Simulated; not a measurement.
# Se4GeHgCu2, PBEsol +U: a self-consistent calculation at fixed positions

Program: an electronic-structure code (development build), plane waves with its own PAW datasets. The cell is a known structure type with other elements put in, then strained and with its atoms displaced. It was generated, and needn't be a real material.

## Input

Lengths are in Å, energies in eV and positions fractional. Keys for the starting density, mixing and convergence are left out.

```yaml
crystal:
  lattice:
    - [0.056173, 5.76192, 0.202831]
    - [6.051356, 0.056173, 0.099731]
    - [2.957963, 2.714205, -5.256107]
  atoms:
    - { symbol: Se, position: [0.381001, 0.362264, 0.76705] }
    - { symbol: Se, position: [0.616915, 0.1227, 0.262908] }
    - { symbol: Se, position: [0.881466, 0.868626, 0.733857] }
    - { symbol: Se, position: [0.159668, 0.598107, 0.248496] }
    - { symbol: Ge, position: [0.500701, 0.504977, 0.010328] }
    - { symbol: Hg, position: [0.013227, 0.981434, 0.003626] }
    - { symbol: Cu, position: [0.728942, 0.224336, 0.521817] }
    - { symbol: Cu, position: [0.246069, 0.753812, 0.519366] }
kpoints:
  mp_grid: { grid: [4, 4, 4], shift: [0.0, 0.5, 0.0] }
magnetization:
  spin_polarized: true
scf:
  occupations: { method: fermi_dirac }
hamiltonian:
  pseudopotentials: { kind: paw }
  xc: pbesol
  hubbard:
    projectors: all-electron-ortho-atomic
    sites: [{ species: Cu, l: d, u_eff: 5.92 }]
    double_counting: amf
basis:
  ecutwfc: 420
```

## Result

- Free energy: -52796.8257 eV per cell, -6599.6032 eV per atom (its zero depends on the PAW datasets)
- Energy extrapolated to zero smearing: -52796.8105 eV per cell
- Valence electrons: 136
- k-points at the start of the run: 32
- Spin: collinear, with every site's spin moment under 0.01 μB

Electrons near each atom are the smooth valence density's integral over a sphere (radii in Å: Se 1.40, Ge 1.40, Hg 1.40, Cu 1.40). The spheres may overlap, only waves up to 11 Å⁻¹ are summed, and the values aren't ionic charges.

| Atom | Electrons |
|---|---|
| Se 1 | 15.10 |
| Se 2 | 15.09 |
| Se 3 | 15.13 |
| Se 4 | 15.15 |
| Ge 5 | 13.06 |
| Hg 6 | 18.71 |
| Cu 7 | 18.54 |
| Cu 8 | 18.49 |

Long-wave Fourier components of the smooth valence density, as its integral over the cell times exp(-iG·r), in electrons:

| h k l | d, Å | Re | Im |
|---|---|---|---|
| 0 0 1 | 5.395 | -6.19 | 3.19 |
| 0 1 0 | 5.352 | 7.00 | 0.51 |
| 1 0 0 | 5.230 | 0.12 | -3.93 |
| 0 1 1 | 5.203 | -2.18 | 3.40 |
| 1 0 1 | 4.932 | 2.66 | -0.99 |
| 1 1 1 | 4.204 | -5.94 | -2.72 |
| 1 -1 0 | 4.132 | -5.79 | -1.21 |
| 1 1 0 | 3.443 | 53.6 | 51.7 |
| 1 -1 -1 | 3.326 | 48.1 | -42.3 |
| 1 -1 1 | 3.237 | 59.7 | 37.5 |
| 1 1 2 | 3.202 | 51.3 | -49.8 |
| 1 0 -1 | 3.151 | 5.97 | -5.57 |
| 0 1 -1 | 3.137 | -1.15 | -1.62 |
| 0 1 2 | 3.047 | 11.0 | 1.93 |

This state isn't known to be the ground state.
